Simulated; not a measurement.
# Ba4Bi4Zn, r2SCAN: a self-consistent calculation at fixed positions

Program: an electronic-structure code (development build), plane waves with its own PAW datasets. The cell is a crystal's, with a point defect. It was generated, and needn't be a real material.

## Input

Lengths are in Å, energies in eV and positions fractional. Keys for the starting density, mixing and convergence are left out.

```yaml
crystal:
  lattice:
    - [0.01508, 0.021674, 7.219448]
    - [7.238478, -3.665049, 3.613832]
    - [7.238611, 3.694983, -3.583359]
  atoms:
    - { symbol: Ba, position: [0.294941, 0.058881, 0.655979] }
    - { symbol: Ba, position: [0.727747, 0.910393, 0.37727] }
    - { symbol: Ba, position: [0.169331, 0.683652, 0.053108] }
    - { symbol: Ba, position: [0.761222, 0.366182, 0.922416] }
    - { symbol: Bi, position: [0.271293, 0.833668, 0.374011] }
    - { symbol: Bi, position: [0.74511, 0.159253, 0.619116] }
    - { symbol: Bi, position: [0.233989, 0.396333, 0.858419] }
    - { symbol: Bi, position: [0.817986, 0.58556, 0.186483] }
    - { symbol: Zn, position: [0.307492, 0.459033, 0.512981] }
kpoints:
  mp_grid: { grid: [4, 3, 3], shift: [0.0, 0.0, 0.0] }
magnetization:
  spin_polarized: false
scf:
  occupations: { method: cold, width: 0.0172 }
  lower_state_search: "off"
hamiltonian:
  pseudopotentials: { kind: paw }
  xc: r2scan
basis:
  ecutwfc: 500
```

## Result

- Free energy: -76835.2251 eV per cell, -8537.2472 eV per atom (its zero depends on the PAW datasets)
- Energy extrapolated to zero smearing: -76835.2250 eV per cell
- Valence electrons: 112
- k-points at the start of the run: 19
- Spin: not polarised

Electrons near each atom are the smooth valence density's integral over a sphere (radii in Å: Ba 1.40, Bi 1.40, Zn 1.40). The spheres may overlap, only waves up to 11 Å⁻¹ are summed, and the values aren't ionic charges.

| Atom | Electrons |
|---|---|
| Ba 1 | 7.32 |
| Ba 2 | 7.33 |
| Ba 3 | 7.36 |
| Ba 4 | 7.34 |
| Bi 5 | 12.92 |
| Bi 6 | 12.98 |
| Bi 7 | 12.90 |
| Bi 8 | 12.92 |
| Zn 9 | 11.11 |

Long-wave Fourier components of the smooth valence density, as its integral over the cell times exp(-iG·r), in electrons:

| h k l | d, Å | Re | Im |
|---|---|---|---|
| 0 1 1 | 7.239 | 12.2 | 2.28 |
| 0 0 1 | 6.587 | -12.2 | 0.66 |
| 0 1 0 | 6.565 | -13.3 | -1.14 |
| 1 1 0 | 6.471 | 2.92 | 12.7 |
| 1 0 -1 | 6.450 | 4.84 | 10.5 |
| 1 0 0 | 5.177 | 1.45 | -9.55 |
| 1 1 -1 | 5.146 | 1.12 | -10.3 |
| 1 1 1 | 4.223 | -22.1 | -4.00 |
| 1 -1 -1 | 4.199 | 15.9 | -14.5 |
| 1 2 0 | 4.194 | 21.8 | -11.0 |
| 1 0 -2 | 4.194 | -23.3 | -7.97 |
| 0 1 2 | 4.047 | -12.6 | -5.42 |
| 0 2 1 | 4.032 | -6.58 | -0.39 |
| 1 2 1 | 4.020 | 3.97 | 7.26 |

This state isn't known to be the ground state.
